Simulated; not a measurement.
# Bi2K2S4, PBE: a self-consistent calculation at fixed positions

Program: an electronic-structure code (development build), plane waves with its own PAW datasets. The cell is strained, with displaced atoms. It was generated, and needn't be a real material.

## Input

Lengths are in Å, energies in eV and positions fractional. Keys for the starting density, mixing and convergence are left out.

```yaml
crystal:
  lattice:
    - [6.399879, 3.80776, 0.118221]
    - [-1.997559, 3.572661, 0.123371]
    - [-0.072459, -2.169546, 7.386278]
  atoms:
    - { symbol: Bi, position: [0.00861, 0.952735, 0.00118] }
    - { symbol: Bi, position: [0.487353, 0.474868, 0.97414] }
    - { symbol: K, position: [0.262118, 0.755218, 0.494731] }
    - { symbol: K, position: [0.753495, 0.266443, 0.492774] }
    - { symbol: S, position: [0.363747, 0.124118, 0.223336] }
    - { symbol: S, position: [0.908357, 0.571249, 0.178625] }
    - { symbol: S, position: [0.127442, 0.364204, 0.782053] }
    - { symbol: S, position: [0.685987, 0.863296, 0.758799] }
kpoints:
  mp_grid: { grid: [3, 5, 3], shift: [0.0, 0.5, 0.0] }
magnetization:
  spin_polarized: false
scf:
  occupations: { method: fermi_dirac }
  lower_state_search: "off"
hamiltonian:
  pseudopotentials: { kind: paw }
  xc: pbe
basis:
  ecutwfc: 420
```

## Result

- Free energy: -31482.2644 eV per cell, -3935.2831 eV per atom (its zero depends on the PAW datasets)
- Energy extrapolated to zero smearing: -31482.2639 eV per cell
- Valence electrons: 72
- k-points at the start of the run: 23
- Spin: not polarised

Electrons near each atom are the smooth valence density's integral over a sphere (radii in Å: Bi 1.40, K 1.40, S 1.32). The spheres may overlap, only waves up to 11 Å⁻¹ are summed, and the values aren't ionic charges.

| Atom | Electrons |
|---|---|
| Bi 1 | 12.71 |
| Bi 2 | 12.49 |
| K 3 | 7.85 |
| K 4 | 7.86 |
| S 5 | 5.20 |
| S 6 | 5.35 |
| S 7 | 5.24 |
| S 8 | 5.21 |

Long-wave Fourier components of the smooth valence density, as the integral over the cell of the density times exp(-iG·r), in electrons:

| h k l | d, Å | Re | Im |
|---|---|---|---|
| 0 0 1 | 7.455 | 14.9 | 1.90 |
| 1 0 0 | 7.378 | 2.23 | -1.76 |
| 1 0 -1 | 5.636 | 4.49 | -0.40 |
| 1 0 1 | 4.924 | 0.35 | -2.49 |
| 0 1 0 | 4.002 | -1.51 | 0.37 |
| 0 1 -1 | 3.883 | -0.12 | 2.29 |
| 0 0 2 | 3.728 | 17.7 | 1.61 |
| 2 0 0 | 3.689 | 5.18 | 2.17 |
| 1 1 -1 | 3.537 | 5.15 | 4.60 |
| 1 0 -2 | 3.523 | -1.55 | 2.97 |
| 1 -1 0 | 3.520 | 6.29 | -3.93 |
| 1 1 0 | 3.515 | 15.7 | 3.14 |
| 2 0 -1 | 3.498 | 17.9 | 1.79 |
| 1 -1 1 | 3.344 | 15.9 | 0.34 |

This state isn't known to be the ground state.
